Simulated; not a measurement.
# YbGe2Pd2, PBE: a self-consistent calculation at fixed positions

Program: an electronic-structure code (development build), plane waves with its own PAW datasets. The cell matches entry 1540945 of the Crystallography Open Database, at 1.006 times its volume per atom.

## Input

Lengths are in Å, energies in eV and positions fractional. Keys for the starting density, mixing and convergence are left out.

```yaml
crystal:
  lattice:
    - [0.0, 4.29248, 0.0]
    - [4.29248, 0.0, 0.0]
    - [2.14624, 2.14624, -5.010281]
  atoms:
    - { symbol: Yb, position: [0.0, 0.0, 0.0] }
    - { symbol: Ge, position: [0.375, 0.375, 0.25] }
    - { symbol: Ge, position: [0.625, 0.625, 0.75] }
    - { symbol: Pd, position: [0.75, 0.25, 0.5] }
    - { symbol: Pd, position: [0.25, 0.75, 0.5] }
kpoints:
  mp_grid: { grid: [5, 5, 4], shift: [0.0, 0.0, 0.0] }
magnetization:
  spin_polarized: false
scf:
  occupations: { method: fermi_dirac }
  lower_state_search: "off"
hamiltonian:
  pseudopotentials: { kind: paw }
  xc: pbe
basis:
  ecutwfc: 420
```

## Result

- Free energy: -36334.3002 eV per cell, -7266.8600 eV per atom (its zero depends on the PAW datasets)
- Energy extrapolated to zero smearing: -36334.2155 eV per cell
- Valence electrons: 88
- k-points at the start of the run: 33
- Spin: not polarised

Electrons near each atom are the smooth valence density's integral over a sphere (radii in Å: Yb 1.40, Ge 1.40, Pd 1.40). The spheres may overlap, only waves up to 11 Å⁻¹ are summed, and the values aren't ionic charges.

| Atom | Electrons |
|---|---|
| Yb 1 | 21.94 |
| Ge 2 | 13.25 |
| Ge 3 | 13.25 |
| Pd 4 | 17.54 |
| Pd 5 | 17.54 |

Long-wave Fourier components of the smooth valence density, as its integral over the cell times exp(-iG·r), in electrons:

| h k l | d, Å | Re | Im |
|---|---|---|---|
| 0 0 1 | 5.010 | -10.1 | 0.00 |
| 0 1 0 | 3.946 | 3.16 | 0.00 |
| 0 1 1 | 3.946 | 3.16 | 0.00 |
| 1 0 0 | 3.946 | 3.16 | 0.00 |
| 1 0 1 | 3.946 | 3.16 | 0.00 |
| 1 1 1 | 3.035 | 12.4 | 0.00 |
| 1 -1 0 | 3.035 | 12.4 | 0.00 |
| 0 1 2 | 2.636 | 27.7 | 0.00 |
| 0 1 -1 | 2.636 | 27.7 | 0.00 |
| 1 0 2 | 2.636 | 27.7 | 0.00 |
| 1 0 -1 | 2.636 | 27.7 | 0.00 |
| 1 1 0 | 2.596 | 35.4 | 0.00 |
| 1 1 2 | 2.596 | 35.4 | 0.00 |
| 1 -1 1 | 2.596 | 35.4 | 0.00 |

This state isn't known to be the ground state.
